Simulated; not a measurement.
# C2H6, BLYP: a self-consistent calculation at fixed positions

Program: an electronic-structure code (development build), plane waves with its own PAW datasets. The system is an isolated atom, molecule or cluster in a periodic box.

## Input

Lengths are in Å, energies in eV and positions fractional. Keys for the starting density, mixing and convergence are left out.

```yaml
crystal:
  lattice:
    - [13.051742, 0.0, 0.0]
    - [0.0, 12.746757, 0.0]
    - [0.0, 0.0, 12.142163]
  atoms:
    - { symbol: C, position: [0.450164097, 0.468856283, 0.493331765] }
    - { symbol: C, position: [0.558229648, 0.508938818, 0.508810748] }
    - { symbol: H, position: [0.400380284, 0.533683947, 0.467720873] }
    - { symbol: H, position: [0.448878321, 0.409959971, 0.430569777] }
    - { symbol: H, position: [0.423301018, 0.43600219, 0.569626918] }
    - { symbol: H, position: [0.595565251, 0.462494281, 0.569410113] }
    - { symbol: H, position: [0.599619716, 0.499682397, 0.430373082] }
    - { symbol: H, position: [0.557964744, 0.590040029, 0.531332096] }
kpoints:
  mp_grid: { grid: [1, 1, 1], shift: [0.0, 0.0, 0.0] }
magnetization:
  spin_polarized: false
scf:
  occupations: { method: fixed }
  lower_state_search: "off"
hamiltonian:
  pseudopotentials: { kind: paw }
  xc: blyp
basis:
  ecutwfc: 420
```

## Result

- Free energy: -600.6160 eV per cell, -75.0770 eV per atom (its zero depends on the PAW datasets)
- Valence electrons: 14
- k-points at the start of the run: 1
- Spin: not polarised

Electrons near each atom are the smooth valence density's integral over a sphere (radii in Å: C 1.06, H 0.66). The spheres may overlap, only waves up to 11 Å⁻¹ are summed, and the values aren't ionic charges.

| Atom | Electrons |
|---|---|
| C 1 | 4.68 |
| C 2 | 4.69 |
| H 3 | 0.88 |
| H 4 | 0.91 |
| H 5 | 0.90 |
| H 6 | 0.92 |
| H 7 | 0.87 |
| H 8 | 0.91 |

Long-wave Fourier components of the smooth valence density, as its integral over the cell times exp(-iG·r), in electrons:

| h k l | d, Å | Re | Im |
|---|---|---|---|
| 1 0 0 | 13.052 | -12.4 | 0.33 |
| 0 1 0 | 12.747 | -13.1 | -0.94 |
| 0 0 1 | 12.142 | -13.2 | 0.05 |
| 1 1 0 | 9.119 | 11.0 | 0.49 |
| 1 -1 0 | 9.119 | 12.2 | -1.23 |
| 1 0 1 | 8.890 | 11.5 | -0.34 |
| 1 0 -1 | 8.890 | 11.9 | -0.25 |
| 0 1 1 | 8.792 | 12.3 | 0.79 |
| 0 1 -1 | 8.792 | 12.4 | 0.87 |
| 1 1 1 | 7.292 | -10.1 | -0.40 |
| 1 1 -1 | 7.292 | -10.7 | -0.47 |
| 1 -1 1 | 7.292 | -11.4 | 1.13 |
| 1 -1 -1 | 7.292 | -11.6 | 1.04 |
| 2 0 0 | 6.526 | 8.35 | -0.45 |

This state isn't known to be the ground state.
